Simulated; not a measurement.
# Cu2N2, PBE: a self-consistent calculation at fixed positions

Program: an electronic-structure code (development build), plane waves with its own PAW datasets. The cell is a known structure type with other elements put in, at an estimated volume. It was generated, and needn't be a real material.

## Input

Lengths are in Å, energies in eV and positions fractional. Keys for the starting density, mixing and convergence are left out.

```yaml
crystal:
  lattice:
    - [4.12253428, 2.06126714, 2.06126714]
    - [2.06126714, 4.12253428, 2.06126714]
    - [2.06126714, 2.06126714, 4.12253428]
  atoms:
    - { symbol: Cu, position: [0.0, 0.0, 0.0], spin: 2.0 }
    - { symbol: Cu, position: [0.5, 0.5, 0.5], spin: 2.0 }
    - { symbol: "N", position: [0.25, 0.25, 0.25] }
    - { symbol: "N", position: [0.75, 0.75, 0.75] }
kpoints:
  mp_grid: { grid: [7, 7, 7], shift: [0.5, 0.5, 0.5] }
magnetization:
  spin_polarized: true
scf:
  occupations: { method: fermi_dirac, width: 0.0214 }
hamiltonian:
  pseudopotentials: { kind: paw }
  xc: pbe
basis:
  ecutwfc: 420
```

## Result

- Free energy: -14014.1580 eV per cell, -3503.5395 eV per atom (its zero depends on the PAW datasets)
- Energy extrapolated to zero smearing: -14014.1562 eV per cell
- Valence electrons: 48
- k-points at the start of the run: 44
- Spin: collinear, with every site's spin moment under 0.01 μB

Electrons near each atom are the smooth valence density's integral over a sphere (radii in Å: Cu 1.40, N 1.02). The spheres may overlap, only waves up to 11 Å⁻¹ are summed, and the values aren't ionic charges.

| Atom | Electrons |
|---|---|
| Cu 1 | 19.27 |
| Cu 2 | 19.27 |
| N 3 | 4.81 |
| N 4 | 4.81 |

Long-wave Fourier components of the smooth valence density, as its integral over the cell times exp(-iG·r), in electrons:

| h k l | d, Å | Re | Im |
|---|---|---|---|
| 0 1 1 | 2.380 | 20.3 | 0.00 |
| 1 0 1 | 2.380 | 20.3 | 0.00 |
| 1 1 0 | 2.380 | 20.3 | 0.00 |
| 2 2 2 | 2.380 | 20.3 | 0.00 |
| 1 1 2 | 2.061 | 27.5 | 0.00 |
| 1 2 1 | 2.061 | 27.5 | 0.00 |
| 2 1 1 | 2.061 | 27.5 | 0.00 |
| 0 1 -1 | 1.458 | 18.4 | 0.00 |
| 1 0 -1 | 1.458 | 18.4 | 0.00 |
| 1 -1 0 | 1.458 | 18.4 | 0.00 |
| 2 3 3 | 1.458 | 18.4 | 0.00 |
| 3 2 3 | 1.458 | 18.4 | 0.00 |
| 3 3 2 | 1.458 | 18.4 | 0.00 |
| 0 0 2 | 1.243 | 12.2 | 0.00 |

This state isn't known to be the ground state.
